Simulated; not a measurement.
# Al2K2O4, a composed functional: a self-consistent calculation at fixed positions

Program: an electronic-structure code (development build), plane waves with its own PAW datasets. The cell is strained, with displaced atoms. It was generated, and needn't be a real material.

## Input

Lengths are in Å, energies in eV and positions fractional. Keys for the starting density, mixing and convergence are left out.

```yaml
crystal:
  lattice:
    - [-0.006842, 3.98627, 3.965478]
    - [4.027733, -0.037521, 3.996157]
    - [4.023691, 4.012908, -0.033479]
  atoms:
    - { symbol: Al, position: [0.128634, 0.121872, 0.111007] }
    - { symbol: Al, position: [0.887212, 0.861544, 0.875266] }
    - { symbol: K, position: [0.376486, 0.352634, 0.374088] }
    - { symbol: K, position: [0.629642, 0.632017, 0.613614] }
    - { symbol: O, position: [0.993631, 0.003931, 0.01395] }
    - { symbol: O, position: [0.496673, 0.007036, 0.98414] }
    - { symbol: O, position: [0.993855, 0.987272, 0.500105] }
    - { symbol: O, position: [0.999155, 0.514672, 0.99088] }
kpoints:
  mp_grid: { grid: [2, 2, 2], shift: [0, 0, 0] }
magnetization:
  spin_polarized: false
scf:
  occupations: { method: cold, width: 0.0291 }
hamiltonian:
  pseudopotentials: { kind: paw }
  xc:
    exchange: pbe
    correlation: pbe
    exx: { coeff: 0.347, omega: 0.32 }
basis:
  ecutwfc: 420
```

## Result

The hybrid ran on the mesh above. Its free energy and density were then corrected to a 4×4×4 mesh, by adding the change that a PBE run showed between the two meshes.

- Free energy: -6432.2833 eV per cell, -804.0354 eV per atom (its zero depends on the PAW datasets)
- Valence electrons: 48
- k-points at the start of the run: 8
- Spin: not polarised

Electrons near each atom are the smooth valence density's integral over a sphere (radii in Å: Al 1.40, K 1.40, O 0.95). The spheres may overlap, only waves up to 11 Å⁻¹ are summed, and the values aren't ionic charges.

| Atom | Electrons |
|---|---|
| Al 1 | 4.88 |
| Al 2 | 4.81 |
| K 3 | 7.80 |
| K 4 | 7.80 |
| O 5 | 5.91 |
| O 6 | 5.86 |
| O 7 | 5.83 |
| O 8 | 5.89 |

Long-wave Fourier components of the smooth valence density, as the integral over the cell of the density times exp(-iG·r), in electrons:

| h k l | d, Å | Re | Im |
|---|---|---|---|
| 0 1 0 | 4.664 | 4.53 | 0.27 |
| 0 0 1 | 4.658 | 3.34 | 0.10 |
| 1 0 0 | 4.616 | 3.75 | 0.44 |
| 1 1 1 | 4.606 | -2.93 | -0.74 |
| 0 1 1 | 4.029 | -0.73 | -0.61 |
| 1 0 1 | 4.018 | 0.43 | -0.78 |
| 1 1 0 | 3.997 | -1.29 | 1.29 |
| 0 1 -1 | 2.857 | 10.2 | 0.07 |
| 1 -1 0 | 2.849 | 10.1 | -1.39 |
| 1 1 2 | 2.841 | -10.1 | -2.21 |
| 1 0 -1 | 2.839 | 10.1 | -0.12 |
| 1 2 1 | 2.837 | -9.86 | -3.22 |
| 2 1 1 | 2.811 | -9.94 | -0.74 |
| 1 -1 1 | 2.435 | -13.9 | -1.04 |

This state isn't known to be the ground state.
